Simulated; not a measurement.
# PrCuGa3, PBE: a self-consistent calculation at fixed positions

Program: an electronic-structure code (development build), plane waves with its own PAW datasets. The cell matches entry 4344613 of the Crystallography Open Database, at 1.027 times its volume per atom.

## Input

Lengths are in Å, energies in eV and positions fractional. Keys for the starting density, mixing and convergence are left out.

```yaml
crystal:
  lattice:
    - [-2.12302388, 2.12302388, 5.29041006]
    - [2.12302388, -2.12302388, 5.29041006]
    - [2.12302388, 2.12302388, -5.29041006]
  atoms:
    - { symbol: Pr, position: [0.1486, 0.1486, 0.0], spin: 2.0 }
    - { symbol: Cu, position: [0.51808, 0.51808, 0.0], spin: 1.0 }
    - { symbol: Ga, position: [0.89842, 0.39842, 0.5] }
    - { symbol: Ga, position: [0.39842, 0.89842, 0.5] }
    - { symbol: Ga, position: [0.7444, 0.7444, 0.0] }
kpoints:
  mp_grid: { grid: [5, 5, 6], shift: [0.0, 0.0, 0.5] }
magnetization:
  spin_polarized: true
scf:
  occupations: { method: fermi_dirac }
hamiltonian:
  pseudopotentials: { kind: paw }
  xc: pbe
basis:
  ecutwfc: 420
```

## Result

- Free energy: -24911.3764 eV per cell, -4982.2753 eV per atom (its zero depends on the PAW datasets)
- Energy extrapolated to zero smearing: -24911.2644 eV per cell
- Valence electrons: 71
- k-points at the start of the run: 45
- Spin: collinear
- Total spin moment of the cell: about 2.2 μB

Electrons near each atom are the smooth valence density's integral over a sphere (radii in Å: Pr 1.40, Cu 1.40, Ga 1.40). The spheres may overlap, only waves up to 11 Å⁻¹ are summed, and the values aren't ionic charges. The spin moments are the program's own, from other spheres that don't overlap.

| Atom | Electrons | Spin moment, μB |
|---|---|---|
| Pr 1 | 10.40 | 2.13 |
| Cu 2 | 18.75 | 0.00 |
| Ga 3 | 12.10 | -0.01 |
| Ga 4 | 12.10 | -0.01 |
| Ga 5 | 12.26 | 0.00 |

Long-wave Fourier components of the smooth valence density, as its integral over the cell times exp(-iG·r), in electrons:

| h k l | d, Å | Re | Im |
|---|---|---|---|
| 1 1 -1 | 5.290 | 9.30 | 7.82 |
| 0 1 0 | 3.941 | -11.9 | 6.00 |
| 0 1 -1 | 3.941 | -11.9 | 6.00 |
| 1 0 0 | 3.941 | -11.9 | 6.00 |
| 1 0 -1 | 3.941 | -11.9 | 6.00 |
| 0 0 1 | 3.002 | 11.0 | 0.00 |
| 1 -1 0 | 3.002 | 11.0 | 0.00 |
| 1 2 -2 | 2.713 | -16.7 | -5.50 |
| 1 2 -1 | 2.713 | -16.7 | -5.50 |
| 2 1 -2 | 2.713 | -16.7 | -5.50 |
| 2 1 -1 | 2.713 | -16.7 | -5.50 |
| 2 2 -2 | 2.645 | 2.85 | 7.11 |
| 0 2 -1 | 2.611 | -1.31 | -23.9 |
| 1 1 0 | 2.611 | -1.31 | -23.9 |

This state isn't known to be the ground state. An open f shell has many self-consistent states, and a run often ends in a higher one.
